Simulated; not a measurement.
# Pb4Br8, PBE: a self-consistent calculation at fixed positions

Program: an electronic-structure code (development build), plane waves with its own PAW datasets. The cell matches entry 9009196 of the Crystallography Open Database, at 1.009 times its volume per atom.

## Input

Lengths are in Å, energies in eV and positions fractional. Keys for the starting density, mixing and convergence are left out.

```yaml
crystal:
  lattice:
    - [9.493809, 0.0, 0.0]
    - [0.0, 8.091702, 0.0]
    - [0.0, 0.0, 4.781005]
  atoms:
    - { symbol: Pb, position: [0.087, 0.265, 0.25] }
    - { symbol: Pb, position: [0.913, 0.735, 0.75] }
    - { symbol: Pb, position: [0.587, 0.235, 0.75] }
    - { symbol: Pb, position: [0.413, 0.765, 0.25] }
    - { symbol: Br, position: [0.07, 0.86, 0.25] }
    - { symbol: Br, position: [0.93, 0.14, 0.75] }
    - { symbol: Br, position: [0.57, 0.64, 0.75] }
    - { symbol: Br, position: [0.43, 0.36, 0.25] }
    - { symbol: Br, position: [0.83, 0.48, 0.25] }
    - { symbol: Br, position: [0.17, 0.52, 0.75] }
    - { symbol: Br, position: [0.33, 0.02, 0.75] }
    - { symbol: Br, position: [0.67, 0.98, 0.25] }
kpoints:
  mp_grid: { grid: [2, 3, 4], shift: [0.5, 0.5, 0.0] }
magnetization:
  spin_polarized: false
scf:
  occupations: { method: fermi_dirac }
  lower_state_search: "off"
hamiltonian:
  pseudopotentials: { kind: paw }
  xc: pbe
basis:
  ecutwfc: 420
```

## Result

- Free energy: -69901.8046 eV per cell, -5825.1504 eV per atom (its zero depends on the PAW datasets)
- Energy extrapolated to zero smearing: -69901.8046 eV per cell
- Valence electrons: 112
- k-points at the start of the run: 6
- Spin: not polarised

Electrons near each atom are the smooth valence density's integral over a sphere (radii in Å: Pb 1.40, Br 1.40). The spheres may overlap, only waves up to 11 Å⁻¹ are summed, and the values aren't ionic charges.

| Atom | Electrons |
|---|---|
| Pb 1 | 11.76 |
| Pb 2 | 11.76 |
| Pb 3 | 11.76 |
| Pb 4 | 11.76 |
| Br 5 | 6.07 |
| Br 6 | 6.07 |
| Br 7 | 6.07 |
| Br 8 | 6.07 |
| Br 9 | 6.04 |
| Br 10 | 6.04 |
| Br 11 | 6.04 |
| Br 12 | 6.04 |

Long-wave Fourier components of the smooth valence density, as its integral over the cell times exp(-iG·r), in electrons:

| h k l | d, Å | Re | Im |
|---|---|---|---|
| 1 1 0 | 6.158 | -1.51 | 0.00 |
| 1 -1 0 | 6.158 | -1.51 | 0.00 |
| 2 0 0 | 4.747 | 21.1 | 0.00 |
| 1 0 1 | 4.270 | -12.1 | 0.00 |
| 1 0 -1 | 4.270 | 12.1 | 0.00 |
| 2 1 0 | 4.094 | -21.4 | 0.00 |
| 2 -1 0 | 4.094 | 21.4 | 0.00 |
| 0 2 0 | 4.046 | -23.5 | 0.00 |
| 1 1 1 | 3.776 | -20.3 | 0.00 |
| 1 1 -1 | 3.776 | 20.3 | 0.00 |
| 1 -1 1 | 3.776 | 20.3 | 0.00 |
| 1 -1 -1 | 3.776 | -20.3 | 0.00 |
| 1 2 0 | 3.722 | 6.63 | 0.00 |
| 1 -2 0 | 3.722 | -6.63 | 0.00 |

This state isn't known to be the ground state.
